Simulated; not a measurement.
# HgSnCu2S4Ni, a composed functional: a self-consistent calculation at fixed positions

Program: an electronic-structure code (development build), plane waves with its own PAW datasets. The cell is a crystal's, with a point defect. It was generated, and needn't be a real material.

## Input

Lengths are in Å, energies in eV and positions fractional. Keys for the starting density, mixing and convergence are left out.

```yaml
crystal:
  lattice:
    - [0.022476, 5.737016, 0.071452]
    - [5.448932, 0.022476, -0.084872]
    - [2.818297, 2.810212, -5.655845]
  atoms:
    - { symbol: Hg, position: [0.005118, 0.996418, 0.996058] }
    - { symbol: Sn, position: [0.502367, 0.5104, 0.992944] }
    - { symbol: Cu, position: [0.245066, 0.743184, 0.497752] }
    - { symbol: Cu, position: [0.740562, 0.234744, 0.508807] }
    - { symbol: S, position: [0.601984, 0.605827, 0.272798] }
    - { symbol: S, position: [0.39423, 0.873327, 0.733245] }
    - { symbol: S, position: [0.119286, 0.126025, 0.274373] }
    - { symbol: S, position: [0.873058, 0.406236, 0.721229] }
    - { symbol: Ni, position: [0.448479, 0.020577, 0.01421] }
kpoints:
  mp_grid: { grid: [2, 3, 2], shift: [0, 0, 0] }
magnetization:
  spin_polarized: false
scf:
  occupations: { method: gaussian, width: 0.0825 }
hamiltonian:
  pseudopotentials: { kind: paw }
  xc:
    exchange: pbe
    correlation: pbe
    exx: { coeff: 0.201, omega: 0.317 }
basis:
  ecutwfc: 420
```

## Result

The hybrid ran on the mesh above. Its free energy and density were then corrected to a 4×4×3 mesh, by adding the change that a PBE run showed between the two meshes.

- Free energy: -42541.1836 eV per cell, -4726.7982 eV per atom (its zero depends on the PAW datasets)
- Valence electrons: 114
- k-points at the start of the run: 8
- Spin: not polarised

Electrons near each atom are the smooth valence density's integral over a sphere (radii in Å: Hg 1.40, Sn 1.40, Cu 1.40, S 1.32, Ni 1.38). The spheres may overlap, only waves up to 11 Å⁻¹ are summed, and the values aren't ionic charges.

| Atom | Electrons |
|---|---|
| Hg 1 | 18.62 |
| Sn 2 | 12.39 |
| Cu 3 | 18.61 |
| Cu 4 | 18.59 |
| S 5 | 5.40 |
| S 6 | 5.51 |
| S 7 | 5.46 |
| S 8 | 5.41 |
| Ni 9 | 17.73 |

Long-wave Fourier components of the smooth valence density, as its integral over the cell times exp(-iG·r), in electrons:

| h k l | d, Å | Re | Im |
|---|---|---|---|
| 0 0 1 | 5.646 | 7.54 | 0.16 |
| 1 0 0 | 5.166 | -11.0 | -5.54 |
| 1 0 1 | 5.063 | -11.9 | -4.58 |
| 0 1 1 | 4.965 | 20.8 | -2.50 |
| 0 1 0 | 4.849 | 21.4 | -0.70 |
| 1 1 1 | 3.967 | -22.5 | -4.79 |
| 1 -1 0 | 3.933 | -21.1 | -6.30 |
| 1 -1 -1 | 3.288 | 39.7 | 3.35 |
| 1 1 2 | 3.253 | 37.9 | 14.3 |
| 1 1 0 | 3.238 | 37.8 | -11.7 |
| 1 0 -1 | 3.183 | -6.43 | -5.90 |
| 1 -1 1 | 3.170 | 38.5 | -17.1 |
| 0 1 2 | 3.141 | 17.2 | -3.45 |
| 1 0 2 | 3.111 | -6.53 | -2.65 |

This state isn't known to be the ground state.
